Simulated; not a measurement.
# LaSiAl2W2, a composed functional: a self-consistent calculation at fixed positions

Program: an electronic-structure code (development build), plane waves with its own PAW datasets. The cell is a known structure type with other elements put in, at an estimated volume. It was generated, and needn't be a real material.

## Input

Lengths are in Å, energies in eV and positions fractional. Keys for the starting density, mixing and convergence are left out.

```yaml
crystal:
  lattice:
    - [4.394364, 0.0, 0.0]
    - [0.0, 4.394364, 0.0]
    - [0.0, 0.0, 5.908517]
  atoms:
    - { symbol: La, position: [0.0, 0.0, 0.5] }
    - { symbol: Si, position: [0.0, 0.0, 0.0] }
    - { symbol: Al, position: [0.5, 0.5, 0.2537] }
    - { symbol: Al, position: [0.5, 0.5, 0.7463] }
    - { symbol: W, position: [0.0, 0.5, 0.0] }
    - { symbol: W, position: [0.5, 0.0, 0.0] }
kpoints:
  mp_grid: { grid: [3, 3, 2], shift: [0, 0, 0] }
magnetization:
  spin_polarized: false
scf:
  occupations: { method: fermi_dirac }
hamiltonian:
  pseudopotentials: { kind: paw }
  xc:
    exchange: pbe
    correlation: pbe
    exx: { coeff: 0.335, omega: 0.168 }
basis:
  ecutwfc: 420
```

## Result

The hybrid ran on the mesh above. Its free energy and density were then corrected to a 4×4×3 mesh, by adding the change that a PBE run showed between the two meshes.

- Free energy: -28739.8758 eV per cell, -4789.9793 eV per atom (its zero depends on the PAW datasets)
- Valence electrons: 49
- k-points at the start of the run: 6
- Spin: not polarised

Electrons near each atom are the smooth valence density's integral over a sphere (radii in Å: La 1.40, Si 1.40, Al 1.40, W 1.40). The spheres may overlap, only waves up to 11 Å⁻¹ are summed, and the values aren't ionic charges.

| Atom | Electrons |
|---|---|
| La 1 | 8.13 |
| Si 2 | 5.09 |
| Al 3 | 2.32 |
| Al 4 | 2.32 |
| W 5 | 12.84 |
| W 6 | 12.84 |

Long-wave Fourier components of the smooth valence density, as its integral over the cell times exp(-iG·r), in electrons:

| h k l | d, Å | Re | Im |
|---|---|---|---|
| 0 0 1 | 5.909 | 18.2 | 0.00 |
| 0 1 0 | 4.394 | 5.92 | 0.00 |
| 1 0 0 | 4.394 | 5.92 | 0.00 |
| 0 1 1 | 3.526 | -3.37 | 0.00 |
| 0 1 -1 | 3.526 | -3.37 | 0.00 |
| 1 0 1 | 3.526 | -3.37 | 0.00 |
| 1 0 -1 | 3.526 | -3.37 | 0.00 |
| 1 1 0 | 3.107 | -8.65 | 0.00 |
| 1 -1 0 | 3.107 | -8.65 | 0.00 |
| 0 0 2 | 2.954 | 18.3 | 0.00 |
| 1 1 1 | 2.750 | -15.6 | 0.00 |
| 1 1 -1 | 2.750 | -15.6 | 0.00 |
| 1 -1 1 | 2.750 | -15.6 | 0.00 |
| 1 -1 -1 | 2.750 | -15.6 | 0.00 |

This state isn't known to be the ground state.
